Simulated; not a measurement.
# HoN, B3LYP5: a self-consistent calculation at fixed positions

Program: an electronic-structure code (development build), plane waves with its own PAW datasets. The cell matches entry 1537714 of the Crystallography Open Database, at 0.989 times its volume per atom.

## Input

Lengths are in Å, energies in eV and positions fractional. Keys for the starting density, mixing and convergence are left out.

```yaml
crystal:
  lattice:
    - [0.0, 2.425876, 2.425876]
    - [2.425876, 0.0, 2.425876]
    - [2.425876, 2.425876, 0.0]
  atoms:
    - { symbol: Ho, position: [0.0, 0.0, 0.0], spin: 4.0 }
    - { symbol: "N", position: [0.5, 0.5, 0.5] }
kpoints:
  mp_grid: { grid: [4, 4, 4], shift: [0, 0, 0] }
magnetization:
  spin_polarized: true
scf:
  occupations: { method: fermi_dirac, width: 0.0146 }
hamiltonian:
  pseudopotentials: { kind: paw }
  xc: b3lyp5
basis:
  ecutwfc: 420
```

## Result

The hybrid ran on the mesh above. Its free energy and density were then corrected to a 6×6×6 mesh, by adding the change that a BLYP run showed between the two meshes.

- Free energy: -11712.9927 eV per cell, -5856.4964 eV per atom (its zero depends on the PAW datasets)
- Valence electrons: 26
- Spin: collinear
- Total spin moment of the cell: about 4.0 μB

Electrons near each atom are the smooth valence density's integral over a sphere (radii in Å: Ho 1.40, N 1.02). The spheres may overlap, only waves up to 11 Å⁻¹ are summed, and the values aren't ionic charges. The spin moments are the program's own, from other spheres that don't overlap.

| Atom | Electrons | Spin moment, μB |
|---|---|---|
| Ho 1 | 18.94 | 3.96 |
| N 2 | 4.93 | -0.02 |

Long-wave Fourier components of the smooth valence density, as its integral over the cell times exp(-iG·r), in electrons:

| h k l | d, Å | Re | Im |
|---|---|---|---|
| 0 0 1 | 2.801 | 9.43 | 0.00 |
| 0 1 0 | 2.801 | 9.43 | 0.00 |
| 1 0 0 | 2.801 | 9.43 | 0.00 |
| 1 1 1 | 2.801 | 9.43 | 0.00 |
| 0 1 1 | 2.426 | 14.3 | 0.00 |
| 1 0 1 | 2.426 | 14.3 | 0.00 |
| 1 1 0 | 2.426 | 14.3 | 0.00 |
| 0 1 -1 | 1.715 | 8.91 | 0.00 |
| 1 0 -1 | 1.715 | 8.91 | 0.00 |
| 1 1 2 | 1.715 | 8.91 | 0.00 |
| 1 2 1 | 1.715 | 8.91 | 0.00 |
| 1 -1 0 | 1.715 | 8.91 | 0.00 |
| 2 1 1 | 1.715 | 8.91 | 0.00 |
| 0 1 2 | 1.463 | 4.75 | 0.00 |

This state isn't known to be the ground state. A hybrid can settle in a wrong state on a partly filled d or f shell, so these values are doubtful.
